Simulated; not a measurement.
# Zn4Sr2, BLYP: a self-consistent calculation at fixed positions

Program: an electronic-structure code (development build), plane waves with its own PAW datasets. The cell is a known structure type with other elements put in, at an estimated volume. It was generated, and needn't be a real material.

## Input

Lengths are in Å, energies in eV and positions fractional. Keys for the starting density, mixing and convergence are left out.

```yaml
crystal:
  lattice:
    - [0.0, 3.867538, 3.867538]
    - [3.867538, 0.0, 3.867538]
    - [3.867538, 3.867538, 0.0]
  atoms:
    - { symbol: Zn, position: [0.625, 0.625, 0.625] }
    - { symbol: Zn, position: [0.125, 0.625, 0.625] }
    - { symbol: Zn, position: [0.625, 0.625, 0.125] }
    - { symbol: Zn, position: [0.625, 0.125, 0.625] }
    - { symbol: Sr, position: [0.0, 0.0, 0.0] }
    - { symbol: Sr, position: [0.25, 0.25, 0.25] }
kpoints:
  mp_grid: { grid: [4, 4, 4], shift: [0.0, 0.0, 0.0] }
magnetization:
  spin_polarized: false
scf:
  occupations: { method: gaussian, width: 0.0254 }
  lower_state_search: "off"
hamiltonian:
  pseudopotentials: { kind: paw }
  xc: blyp
basis:
  ecutwfc: 420
```

## Result

- Free energy: -20427.4250 eV per cell, -3404.5708 eV per atom (its zero depends on the PAW datasets)
- Energy extrapolated to zero smearing: -20427.4242 eV per cell
- Valence electrons: 68
- k-points at the start of the run: 8
- Spin: not polarised

Electrons near each atom are the smooth valence density's integral over a sphere (radii in Å: Zn 1.40, Sr 1.40). The spheres may overlap, only waves up to 11 Å⁻¹ are summed, and the values aren't ionic charges.

| Atom | Electrons |
|---|---|
| Zn 1 | 11.40 |
| Zn 2 | 11.40 |
| Zn 3 | 11.40 |
| Zn 4 | 11.40 |
| Sr 5 | 8.20 |
| Sr 6 | 8.20 |

Long-wave Fourier components of the smooth valence density, as its integral over the cell times exp(-iG·r), in electrons:

| h k l | d, Å | Re | Im |
|---|---|---|---|
| 0 1 0 | 4.466 | -7.55 | 7.55 |
| 1 0 0 | 4.466 | -7.55 | 7.55 |
| 0 0 1 | 4.466 | -7.55 | 7.55 |
| 1 1 1 | 4.466 | -7.55 | -7.55 |
| 0 1 -1 | 2.735 | 8.12 | 0.00 |
| 1 0 -1 | 2.735 | 8.12 | 0.00 |
| 1 -1 0 | 2.735 | 8.12 | 0.00 |
| 1 2 1 | 2.735 | 8.12 | 0.00 |
| 2 1 1 | 2.735 | 8.12 | 0.00 |
| 1 1 2 | 2.735 | 8.12 | 0.00 |
| 0 1 2 | 2.332 | 13.4 | 13.4 |
| 0 2 1 | 2.332 | 13.4 | 13.4 |
| 1 0 2 | 2.332 | 13.4 | 13.4 |
| 1 1 -1 | 2.332 | 13.4 | -13.4 |

This state isn't known to be the ground state.
